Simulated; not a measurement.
# P4Ag8Ba, RPBE: a self-consistent calculation at fixed positions

Program: an electronic-structure code (development build), plane waves with its own PAW datasets. The cell is a known structure type with other elements put in, at an estimated volume. It was generated, and needn't be a real material.

## Input

Lengths are in Å, energies in eV and positions fractional. Keys for the starting density, mixing and convergence are left out.

```yaml
crystal:
  lattice:
    - [0.0, 0.0, 4.143356]
    - [5.444699, -5.444699, 2.071678]
    - [5.444699, 5.444699, -2.071678]
  atoms:
    - { symbol: P, position: [0.4259, 0.8085, 0.6603] }
    - { symbol: P, position: [0.2344, 0.3397, 0.8085] }
    - { symbol: P, position: [0.5741, 0.1915, 0.3397] }
    - { symbol: P, position: [0.7656, 0.6603, 0.1915] }
    - { symbol: Ag, position: [0.664, 0.5626, 0.8906] }
    - { symbol: Ag, position: [0.2266, 0.1094, 0.5626] }
    - { symbol: Ag, position: [0.336, 0.4374, 0.1094] }
    - { symbol: Ag, position: [0.7734, 0.8906, 0.4374] }
    - { symbol: Ag, position: [0.3651, 0.6503, 0.3805] }
    - { symbol: Ag, position: [0.0154, 0.6195, 0.6503] }
    - { symbol: Ag, position: [0.6349, 0.3497, 0.6195] }
    - { symbol: Ag, position: [0.9846, 0.3805, 0.3497] }
    - { symbol: Ba, position: [0.0, 0.0, 0.0] }
kpoints:
  mp_grid: { grid: [5, 3, 3], shift: [0.5, 0.0, 0.0] }
magnetization:
  spin_polarized: false
scf:
  occupations: { method: fermi_dirac, width: 0.0276 }
  lower_state_search: "off"
hamiltonian:
  pseudopotentials: { kind: paw }
  xc: rpbe
basis:
  ecutwfc: 420
```

## Result

- Free energy: -69782.4625 eV per cell, -5367.8817 eV per atom (its zero depends on the PAW datasets)
- Energy extrapolated to zero smearing: -69782.4558 eV per cell
- Valence electrons: 182
- k-points at the start of the run: 23
- Spin: not polarised

Electrons near each atom are the smooth valence density's integral over a sphere (radii in Å: P 1.39, Ag 1.40, Ba 1.40). The spheres may overlap, only waves up to 11 Å⁻¹ are summed, and the values aren't ionic charges.

| Atom | Electrons |
|---|---|
| P 1 | 4.69 |
| P 2 | 4.69 |
| P 3 | 4.69 |
| P 4 | 4.69 |
| Ag 5 | 18.26 |
| Ag 6 | 18.26 |
| Ag 7 | 18.26 |
| Ag 8 | 18.26 |
| Ag 9 | 18.33 |
| Ag 10 | 18.33 |
| Ag 11 | 18.33 |
| Ag 12 | 18.33 |
| Ba 13 | 7.31 |

Long-wave Fourier components of the smooth valence density, as its integral over the cell times exp(-iG·r), in electrons:

| h k l | d, Å | Re | Im |
|---|---|---|---|
| 0 0 1 | 7.700 | -45.4 | 0.00 |
| 0 1 0 | 7.700 | -45.4 | 0.00 |
| 0 1 1 | 5.445 | -15.1 | 0.00 |
| 0 1 -1 | 5.445 | -15.1 | 0.00 |
| 1 0 0 | 3.873 | -0.47 | 0.00 |
| 1 0 -1 | 3.873 | -0.47 | 0.00 |
| 1 1 0 | 3.873 | -0.47 | 0.00 |
| 1 1 -1 | 3.873 | -0.47 | 0.00 |
| 0 0 2 | 3.850 | 17.6 | 0.00 |
| 0 2 0 | 3.850 | 17.6 | 0.00 |
| 0 1 2 | 3.443 | -0.20 | 0.00 |
| 0 1 -2 | 3.443 | 41.1 | 0.00 |
| 0 2 1 | 3.443 | 41.1 | 0.00 |
| 0 2 -1 | 3.443 | -0.19 | 0.00 |

This state isn't known to be the ground state.
